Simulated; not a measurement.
# Lu2Cl2O4H4, a composed functional: a self-consistent calculation at fixed positions

Program: an electronic-structure code (development build), plane waves with its own PAW datasets. The cell is a known structure type with other elements put in, then strained and with its atoms displaced. It was generated, and needn't be a real material.

## Input

Lengths are in Å, energies in eV and positions fractional. Keys for the starting density, mixing and convergence are left out.

```yaml
crystal:
  lattice:
    - [5.968467, 0.00026, -0.001559]
    - [0.000163, 3.7256, 0.000903]
    - [-2.59644, 0.001346, 6.019817]
  atoms:
    - { symbol: Lu, position: [0.318094, 0.231745, 0.131304] }
    - { symbol: Lu, position: [0.689253, 0.738705, 0.864424] }
    - { symbol: Cl, position: [0.252906, 0.75278, 0.456931] }
    - { symbol: Cl, position: [0.75273, 0.251771, 0.553521] }
    - { symbol: O, position: [0.098138, 0.753176, 0.921832] }
    - { symbol: O, position: [0.9015, 0.249769, 0.087146] }
    - { symbol: H, position: [0.107194, 0.746396, 0.78592] }
    - { symbol: H, position: [0.893439, 0.247512, 0.220005] }
    - { symbol: O, position: [0.56678, 0.746483, 0.162829] }
    - { symbol: O, position: [0.429807, 0.26284, 0.832256] }
    - { symbol: H, position: [0.710233, 0.765832, 0.292609] }
    - { symbol: H, position: [0.292024, 0.247131, 0.694483] }
kpoints:
  mp_grid: { grid: [4, 5, 3], shift: [0.0, 0.0, 0.0] }
magnetization:
  spin_polarized: false
scf:
  occupations: { method: fermi_dirac }
  lower_state_search: "off"
hamiltonian:
  pseudopotentials: { kind: paw }
  xc: { exchange: { rpbe: 0.2, pbe: 0.8 }, correlation: lyp }
basis:
  ecutwfc: 420
```

## Result

- Free energy: -33961.9253 eV per cell, -2830.1604 eV per atom (its zero depends on the PAW datasets)
- Energy extrapolated to zero smearing: -33961.9253 eV per cell
- Valence electrons: 92
- k-points at the start of the run: 31
- Spin: not polarised

Electrons near each atom are the smooth valence density's integral over a sphere (radii in Å: Lu 1.40, Cl 1.28, O 0.95, H 0.66). The spheres may overlap, only waves up to 11 Å⁻¹ are summed, and the values aren't ionic charges.

| Atom | Electrons |
|---|---|
| Lu 1 | 22.83 |
| Lu 2 | 22.83 |
| Cl 3 | 6.29 |
| Cl 4 | 6.29 |
| O 5 | 5.96 |
| O 6 | 5.96 |
| H 7 | 1.21 |
| H 8 | 1.29 |
| O 9 | 5.94 |
| O 10 | 5.93 |
| H 11 | 1.13 |
| H 12 | 1.10 |

Long-wave Fourier components of the smooth valence density, as its integral over the cell times exp(-iG·r), in electrons:

| h k l | d, Å | Re | Im |
|---|---|---|---|
| 0 0 1 | 6.019 | 33.7 | 0.56 |
| 1 0 0 | 5.480 | -17.3 | 0.29 |
| 1 0 -1 | 5.208 | 15.0 | -0.35 |
| 0 1 0 | 3.726 | 0.52 | 0.09 |
| 1 0 1 | 3.431 | -26.6 | 0.19 |
| 1 0 -2 | 3.233 | 29.3 | -2.08 |
| 0 1 1 | 3.169 | -20.1 | -2.78 |
| 0 1 -1 | 3.167 | 20.9 | 2.66 |
| 1 1 0 | 3.081 | -23.2 | -2.43 |
| 1 -1 0 | 3.081 | 23.5 | -3.47 |
| 1 -1 -1 | 3.030 | 23.6 | -4.32 |
| 1 1 -1 | 3.030 | -22.4 | -1.78 |
| 0 0 2 | 3.010 | 0.72 | -0.93 |
| 2 0 -1 | 2.978 | -20.3 | 1.98 |

This state isn't known to be the ground state.
